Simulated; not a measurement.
# K2LiAlF6, PBE: a self-consistent calculation at fixed positions

Program: an electronic-structure code (development build), plane waves with its own PAW datasets. The cell is strained, with displaced atoms. It was generated, and needn't be a real material.

## Input

Lengths are in Å, energies in eV and positions fractional. Keys for the starting density, mixing and convergence are left out.

```yaml
crystal:
  lattice:
    - [-0.080137, 3.968761, 4.333385]
    - [3.830479, 0.066445, 4.186802]
    - [3.810622, 3.80232, 0.086303]
  atoms:
    - { symbol: K, position: [0.263225, 0.228167, 0.265548] }
    - { symbol: K, position: [0.726339, 0.788656, 0.738386] }
    - { symbol: Li, position: [0.467027, 0.537191, 0.523944] }
    - { symbol: Al, position: [0.975652, 0.995066, 0.031155] }
    - { symbol: F, position: [0.783764, 0.177935, 0.249744] }
    - { symbol: F, position: [0.259111, 0.745942, 0.183292] }
    - { symbol: F, position: [0.223011, 0.739192, 0.813663] }
    - { symbol: F, position: [0.773933, 0.218697, 0.788361] }
    - { symbol: F, position: [0.222757, 0.256816, 0.79985] }
    - { symbol: F, position: [0.810281, 0.737946, 0.226166] }
kpoints:
  mp_grid: { grid: [4, 4, 4], shift: [0.5, 0.5, 0.5] }
magnetization:
  spin_polarized: false
scf:
  occupations: { method: fermi_dirac }
  lower_state_search: "off"
hamiltonian:
  pseudopotentials: { kind: paw }
  xc: pbe
basis:
  ecutwfc: 420
```

## Result

- Free energy: -8681.3409 eV per cell, -868.1341 eV per atom (its zero depends on the PAW datasets)
- Energy extrapolated to zero smearing: -8681.3409 eV per cell
- Valence electrons: 66
- k-points at the start of the run: 32
- Spin: not polarised

Electrons near each atom are the smooth valence density's integral over a sphere (radii in Å: K 1.40, Li 1.40, Al 1.40, F 0.96). The spheres may overlap, only waves up to 11 Å⁻¹ are summed, and the values aren't ionic charges.

| Atom | Electrons |
|---|---|
| K 1 | 7.87 |
| K 2 | 7.88 |
| Li 3 | 2.89 |
| Al 4 | 6.01 |
| F 5 | 6.87 |
| F 6 | 6.80 |
| F 7 | 6.79 |
| F 8 | 6.80 |
| F 9 | 6.71 |
| F 10 | 6.78 |

Long-wave Fourier components of the smooth valence density, as its integral over the cell times exp(-iG·r), in electrons:

| h k l | d, Å | Re | Im |
|---|---|---|---|
| 1 0 0 | 4.729 | 4.10 | -0.88 |
| 1 1 1 | 4.599 | 5.28 | 0.84 |
| 0 1 0 | 4.512 | 4.28 | 1.17 |
| 0 0 1 | 4.473 | 7.45 | -0.20 |
| 1 1 0 | 4.211 | 2.86 | 4.59 |
| 0 1 1 | 3.859 | 2.74 | 0.74 |
| 1 0 1 | 3.847 | 3.58 | -4.94 |
| 2 1 1 | 2.925 | 2.39 | 3.30 |
| 1 0 -1 | 2.865 | 2.53 | -2.28 |
| 1 2 1 | 2.826 | 1.58 | -0.66 |
| 0 1 -1 | 2.762 | 0.48 | 3.05 |
| 1 -1 0 | 2.760 | 0.98 | 5.35 |
| 1 1 2 | 2.691 | 2.89 | -3.62 |
| 2 1 0 | 2.556 | -3.86 | 1.08 |

This state isn't known to be the ground state.
